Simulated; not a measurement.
# P2Cu2Os, PBE: a self-consistent calculation at fixed positions

Program: an electronic-structure code (development build), plane waves with its own PAW datasets. The cell is a known structure type with other elements put in, at an estimated volume. It was generated, and needn't be a real material.

## Input

Lengths are in Å, energies in eV and positions fractional. Keys for the starting density, mixing and convergence are left out.

```yaml
crystal:
  lattice:
    - [1.889769, 3.273175, 0.0]
    - [-1.889769, 3.273175, 0.0]
    - [0.0, 0.0, 6.069967]
  atoms:
    - { symbol: P, position: [0.3333, 0.3334, 0.2645] }
    - { symbol: P, position: [0.6667, 0.6666, 0.7355] }
    - { symbol: Cu, position: [0.3333, 0.3334, 0.637] }
    - { symbol: Cu, position: [0.6667, 0.6666, 0.363] }
    - { symbol: Os, position: [0.0, 0.0, 0.0] }
kpoints:
  mp_grid: { grid: [6, 6, 3], shift: [0.0, 0.0, 0.0] }
magnetization:
  spin_polarized: false
scf:
  occupations: { method: fermi_dirac }
  lower_state_search: "off"
hamiltonian:
  pseudopotentials: { kind: paw }
  xc: pbe
basis:
  ecutwfc: 420
```

## Result

- Free energy: -26144.3605 eV per cell, -5228.8721 eV per atom (its zero depends on the PAW datasets)
- Energy extrapolated to zero smearing: -26144.2940 eV per cell
- Valence electrons: 64
- k-points at the start of the run: 34
- Spin: not polarised

Electrons near each atom are the smooth valence density's integral over a sphere (radii in Å: P 1.39, Cu 1.40, Os 1.40). The spheres may overlap, only waves up to 11 Å⁻¹ are summed, and the values aren't ionic charges.

| Atom | Electrons |
|---|---|
| P 1 | 4.86 |
| P 2 | 4.86 |
| Cu 3 | 19.08 |
| Cu 4 | 19.08 |
| Os 5 | 14.52 |

Long-wave Fourier components of the smooth valence density, as its integral over the cell times exp(-iG·r), in electrons:

| h k l | d, Å | Re | Im |
|---|---|---|---|
| 0 0 1 | 6.070 | -9.89 | 0.00 |
| 0 1 0 | 3.273 | -7.32 | 0.00 |
| 1 1 0 | 3.273 | -7.30 | 0.00 |
| 1 0 0 | 3.273 | -7.30 | 0.00 |
| 0 0 2 | 3.035 | 1.36 | 0.00 |
| 0 1 1 | 2.881 | 34.1 | 0.00 |
| 0 1 -1 | 2.881 | 2.12 | 0.00 |
| 1 0 1 | 2.881 | 34.1 | 0.00 |
| 1 0 -1 | 2.881 | 2.11 | 0.00 |
| 1 1 1 | 2.881 | 2.11 | 0.00 |
| 1 1 -1 | 2.881 | 34.1 | 0.00 |
| 0 1 2 | 2.225 | -12.2 | 0.00 |
| 0 1 -2 | 2.225 | 29.3 | 0.00 |
| 1 1 2 | 2.225 | 29.3 | 0.00 |

This state isn't known to be the ground state.
